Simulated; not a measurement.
# NdFe2O4, PBE: a self-consistent calculation at fixed positions

Program: an electronic-structure code (development build), plane waves with its own PAW datasets. The cell is a known structure type with other elements put in, then strained and with its atoms displaced. It was generated, and needn't be a real material.

## Input

Lengths are in Å, energies in eV and positions fractional. Keys for the starting density, mixing and convergence are left out.

```yaml
crystal:
  lattice:
    - [3.563509, -0.01061, -0.088186]
    - [-1.790943, 3.135226, 0.035479]
    - [-0.209859, -2.110974, 8.699873]
  atoms:
    - { symbol: Nd, position: [0.031956, 0.008526, 0.01163] }
    - { symbol: Fe, position: [0.244734, 0.421871, 0.632548] }
    - { symbol: Fe, position: [0.801001, 0.531732, 0.339886] }
    - { symbol: O, position: [0.107679, 0.238318, 0.385012] }
    - { symbol: O, position: [0.906754, 0.756888, 0.631108] }
    - { symbol: O, position: [0.268234, 0.586291, 0.87546] }
    - { symbol: O, position: [0.698493, 0.464167, 0.148382] }
kpoints:
  mp_grid: { grid: [6, 6, 2], shift: [0.5, 0.0, 0.5] }
magnetization:
  spin_polarized: false
scf:
  occupations: { method: fermi_dirac }
  lower_state_search: "off"
hamiltonian:
  pseudopotentials: { kind: paw }
  xc: pbe
basis:
  ecutwfc: 420
```

## Result

- Free energy: -18559.8536 eV per cell, -2651.4077 eV per atom (its zero depends on the PAW datasets)
- Energy extrapolated to zero smearing: -18559.4457 eV per cell
- Valence electrons: 70
- k-points at the start of the run: 36
- Spin: not polarised

Electrons near each atom are the smooth valence density's integral over a sphere (radii in Å: Nd 1.40, Fe 1.40, O 0.95). The spheres may overlap, only waves up to 11 Å⁻¹ are summed, and the values aren't ionic charges.

| Atom | Electrons |
|---|---|
| Nd 1 | 11.65 |
| Fe 2 | 15.46 |
| Fe 3 | 16.24 |
| O 4 | 5.54 |
| O 5 | 5.53 |
| O 6 | 5.63 |
| O 7 | 5.81 |

Long-wave Fourier components of the smooth valence density, as its integral over the cell times exp(-iG·r), in electrons:

| h k l | d, Å | Re | Im |
|---|---|---|---|
| 0 0 1 | 8.686 | -6.62 | -2.61 |
| 0 0 2 | 4.343 | 1.05 | -2.32 |
| 0 1 -1 | 3.110 | 16.8 | 1.19 |
| 1 -1 0 | 3.096 | 14.7 | -2.87 |
| 1 0 0 | 3.049 | 15.8 | -2.47 |
| 0 1 0 | 3.039 | -22.4 | -2.13 |
| 1 0 -1 | 3.035 | -22.5 | 2.33 |
| 1 -1 1 | 2.991 | -20.1 | 1.11 |
| 0 0 3 | 2.895 | 24.7 | 4.67 |
| 1 -1 -1 | 2.846 | 16.8 | -4.05 |
| 0 1 -2 | 2.828 | 14.6 | -0.78 |
| 1 0 1 | 2.741 | 17.0 | -1.47 |
| 1 0 -2 | 2.711 | 11.7 | -8.58 |
| 0 1 1 | 2.676 | 9.62 | 5.31 |

This state isn't known to be the ground state.
